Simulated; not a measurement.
# MgRh6As4, a composed functional: a self-consistent calculation at fixed positions

Program: an electronic-structure code (development build), plane waves with its own PAW datasets. The cell is strained, with displaced atoms. It was generated, and needn't be a real material.

## Input

Lengths are in Å, energies in eV and positions fractional. Keys for the starting density, mixing and convergence are left out.

```yaml
crystal:
  lattice:
    - [3.653457, 6.300982, -0.009275]
    - [-3.657356, 6.303233, 0.010384]
    - [-0.009766, 0.000318, 3.614482]
  atoms:
    - { symbol: Mg, position: [0.00709, 0.003044, 0.016261] }
    - { symbol: Rh, position: [0.5316, 0.925097, 0.006061] }
    - { symbol: Rh, position: [0.938519, 0.517913, 0.987917] }
    - { symbol: Rh, position: [0.520549, 0.541997, 0.038938] }
    - { symbol: Rh, position: [0.216609, 0.602463, 0.521314] }
    - { symbol: Rh, position: [0.62021, 0.177046, 0.459778] }
    - { symbol: Rh, position: [0.20686, 0.19205, 0.550329] }
    - { symbol: As, position: [0.380893, 0.330989, 0.054638] }
    - { symbol: As, position: [0.783132, 0.408825, 0.48384] }
    - { symbol: As, position: [0.415529, 0.82751, 0.509856] }
    - { symbol: As, position: [0.836575, 0.81169, 0.504461] }
kpoints:
  mp_grid: { grid: [3, 3, 5], shift: [0.5, 0.5, 0.0] }
magnetization:
  spin_polarized: false
scf:
  occupations: { method: cold, width: 0.0506 }
  lower_state_search: "off"
hamiltonian:
  pseudopotentials: { kind: paw }
  xc:
    exchange: { pbe: { weight: 1.0, kappa: 0.803, mu: 0.1222 } }
    correlation: { pbe: { weight: 1.0, beta: 0.0611 } }
basis:
  ecutwfc: 420
```

## Result

- Free energy: -59132.8622 eV per cell, -5375.7147 eV per atom (its zero depends on the PAW datasets)
- Energy extrapolated to zero smearing: -59132.8613 eV per cell
- Valence electrons: 172
- k-points at the start of the run: 23
- Spin: not polarised

Electrons near each atom are the smooth valence density's integral over a sphere (radii in Å: Mg 1.40, Rh 1.40, As 1.40). The spheres may overlap, only waves up to 11 Å⁻¹ are summed, and the values aren't ionic charges.

| Atom | Electrons |
|---|---|
| Mg 1 | 8.81 |
| Rh 2 | 16.72 |
| Rh 3 | 16.37 |
| Rh 4 | 16.78 |
| Rh 5 | 16.45 |
| Rh 6 | 16.79 |
| Rh 7 | 16.38 |
| As 8 | 15.08 |
| As 9 | 14.51 |
| As 10 | 14.84 |
| As 11 | 14.45 |

Long-wave Fourier components of the smooth valence density, as its integral over the cell times exp(-iG·r), in electrons:

| h k l | d, Å | Re | Im |
|---|---|---|---|
| 0 1 0 | 6.326 | -13.7 | -1.01 |
| 1 0 0 | 6.322 | -22.4 | -0.12 |
| 1 1 0 | 6.302 | -13.5 | 2.55 |
| 1 -1 0 | 3.655 | -4.93 | -1.45 |
| 1 2 0 | 3.644 | -7.14 | -0.63 |
| 2 1 0 | 3.642 | -5.78 | 1.34 |
| 0 0 1 | 3.614 | -14.6 | -4.84 |
| 0 2 0 | 3.163 | 7.92 | 7.55 |
| 2 0 0 | 3.161 | 8.65 | 11.2 |
| 2 2 0 | 3.151 | -9.29 | 5.87 |
| 0 1 1 | 3.145 | -12.8 | 2.78 |
| 1 0 -1 | 3.144 | -12.8 | -7.56 |
| 1 1 1 | 3.136 | 1.42 | -9.93 |
| 1 1 -1 | 3.135 | -9.08 | 2.74 |

This state isn't known to be the ground state.
